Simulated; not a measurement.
# BiAgK2Cl6, a composed functional: a self-consistent calculation at fixed positions

Program: an electronic-structure code (development build), plane waves with its own PAW datasets. The cell is a known structure type with other elements put in, at an estimated volume. It was generated, and needn't be a real material.

## Input

Lengths are in Å, energies in eV and positions fractional. Keys for the starting density, mixing and convergence are left out.

```yaml
crystal:
  lattice:
    - [0.0, 5.366417, 5.366417]
    - [5.366417, 0.0, 5.366417]
    - [5.366417, 5.366417, 0.0]
  atoms:
    - { symbol: Bi, position: [0.0, 0.0, 0.0] }
    - { symbol: Ag, position: [0.5, 0.5, 0.5] }
    - { symbol: K, position: [0.75, 0.75, 0.75] }
    - { symbol: K, position: [0.25, 0.25, 0.25] }
    - { symbol: Cl, position: [0.7522, 0.7522, 0.2478] }
    - { symbol: Cl, position: [0.2478, 0.2478, 0.7522] }
    - { symbol: Cl, position: [0.2478, 0.7522, 0.7522] }
    - { symbol: Cl, position: [0.7522, 0.2478, 0.2478] }
    - { symbol: Cl, position: [0.7522, 0.2478, 0.7522] }
    - { symbol: Cl, position: [0.2478, 0.7522, 0.2478] }
kpoints:
  mp_grid: { grid: [2, 2, 2], shift: [0, 0, 0] }
magnetization:
  spin_polarized: false
scf:
  occupations: { method: gaussian, width: 0.0227 }
hamiltonian:
  pseudopotentials: { kind: paw }
  xc:
    exchange: pbe
    correlation: pbe
    exx: [{ coeff: 0.384, omega: 0.837 }, { coeff: 0.047 }]
basis:
  ecutwfc: 420
```

## Result

The hybrid ran on the mesh above. Its free energy and density were then corrected to a 3×3×3 mesh, by adding the change that a PBE run showed between the two meshes.

- Free energy: -29568.4517 eV per cell, -2956.8452 eV per atom (its zero depends on the PAW datasets)
- Valence electrons: 94
- k-points at the start of the run: 3
- Spin: not polarised

Electrons near each atom are the smooth valence density's integral over a sphere (radii in Å: Bi 1.40, Ag 1.40, K 1.40, Cl 1.28). The spheres may overlap, only waves up to 11 Å⁻¹ are summed, and the values aren't ionic charges.

| Atom | Electrons |
|---|---|
| Bi 1 | 12.60 |
| Ag 2 | 17.90 |
| K 3 | 7.76 |
| K 4 | 7.76 |
| Cl 5 | 6.23 |
| Cl 6 | 6.23 |
| Cl 7 | 6.23 |
| Cl 8 | 6.23 |
| Cl 9 | 6.23 |
| Cl 10 | 6.23 |

Long-wave Fourier components of the smooth valence density, as its integral over the cell times exp(-iG·r), in electrons:

| h k l | d, Å | Re | Im |
|---|---|---|---|
| 0 0 1 | 6.197 | -4.17 | 0.00 |
| 0 1 0 | 6.197 | -4.17 | 0.00 |
| 1 0 0 | 6.197 | -4.17 | 0.00 |
| 1 1 1 | 6.197 | -4.17 | 0.00 |
| 0 1 1 | 5.366 | 25.5 | 0.00 |
| 1 0 1 | 5.366 | 25.5 | 0.00 |
| 1 1 0 | 5.366 | 25.5 | 0.00 |
| 0 1 -1 | 3.795 | 26.7 | 0.00 |
| 1 0 -1 | 3.795 | 26.7 | 0.00 |
| 1 1 2 | 3.795 | 26.7 | 0.00 |
| 1 2 1 | 3.795 | 26.7 | 0.00 |
| 1 -1 0 | 3.795 | 26.7 | 0.00 |
| 2 1 1 | 3.795 | 26.7 | 0.00 |
| 0 1 2 | 3.236 | -5.04 | 0.00 |

This state isn't known to be the ground state.
